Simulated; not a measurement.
# SrSnHB, PBE0 with spin-orbit coupling: a self-consistent calculation at fixed positions

Program: an electronic-structure code (development build), plane waves with its own PAW datasets. The cell is a known structure type with other elements put in, at an estimated volume. It was generated, and needn't be a real material.

## Input

Lengths are in Å, energies in eV and positions fractional. Keys for the starting density, mixing and convergence are left out.

```yaml
crystal:
  lattice:
    - [4.264403, 0.0, 0.0]
    - [-2.132202, 3.693086, 0.0]
    - [0.0, 0.0, 4.93818]
  atoms:
    - { symbol: Sr, position: [0.0, 0.0, 0.0] }
    - { symbol: Sn, position: [0.3333, 0.6667, 0.4521] }
    - { symbol: H, position: [0.6667, 0.3333, 0.9366] }
    - { symbol: B, position: [0.6667, 0.3333, 0.6006] }
kpoints:
  mp_grid: { grid: [3, 3, 2], shift: [0, 0, 0] }
magnetization:
  noncollinear: true
  spin_orbit: true
scf:
  occupations: { method: fermi_dirac }
hamiltonian:
  pseudopotentials: { kind: paw_fr }
  xc: pbe0
basis:
  ecutwfc: 420
```

## Result

The hybrid ran on the mesh above. Its free energy and density were then corrected to a 5×5×4 mesh, by adding the change that a PBE run showed between the two meshes.

- Free energy: -9743.2969 eV per cell, -2435.8242 eV per atom (its zero depends on the PAW datasets)
- Valence electrons: 28
- k-points at the start of the run: 8
- Spin: spinor wavefunctions, with every site's spin moment under 0.01 μB

Electrons near each atom are the smooth valence density's integral over a sphere (radii in Å: Sr 1.40, Sn 1.40, H 0.66, B 1.15). The spheres may overlap, only waves up to 11 Å⁻¹ are summed, and the values aren't ionic charges.

| Atom | Electrons |
|---|---|
| Sr 1 | 8.03 |
| Sn 2 | 12.29 |
| H 3 | 0.63 |
| B 4 | 2.34 |

Long-wave Fourier components of the smooth valence density, as its integral over the cell times exp(-iG·r), in electrons:

| h k l | d, Å | Re | Im |
|---|---|---|---|
| 0 0 1 | 4.938 | -4.55 | -1.65 |
| 0 1 0 | 3.693 | -0.43 | 6.11 |
| 1 0 0 | 3.693 | -0.43 | -6.11 |
| 1 -1 0 | 3.693 | -0.43 | 6.11 |
| 0 1 1 | 2.958 | 11.6 | -5.55 |
| 0 1 -1 | 2.958 | 5.55 | -7.02 |
| 1 0 1 | 2.958 | 5.55 | 7.02 |
| 1 0 -1 | 2.958 | 11.6 | 5.55 |
| 1 -1 1 | 2.958 | 11.6 | -5.54 |
| 1 -1 -1 | 2.958 | 5.55 | -7.02 |
| 0 0 2 | 2.469 | 9.72 | 3.35 |
| 1 1 0 | 2.132 | 9.27 | 0.00 |
| 1 -2 0 | 2.132 | 9.27 | 0.00 |
| 2 -1 0 | 2.132 | 9.27 | 0.00 |

This state isn't known to be the ground state.
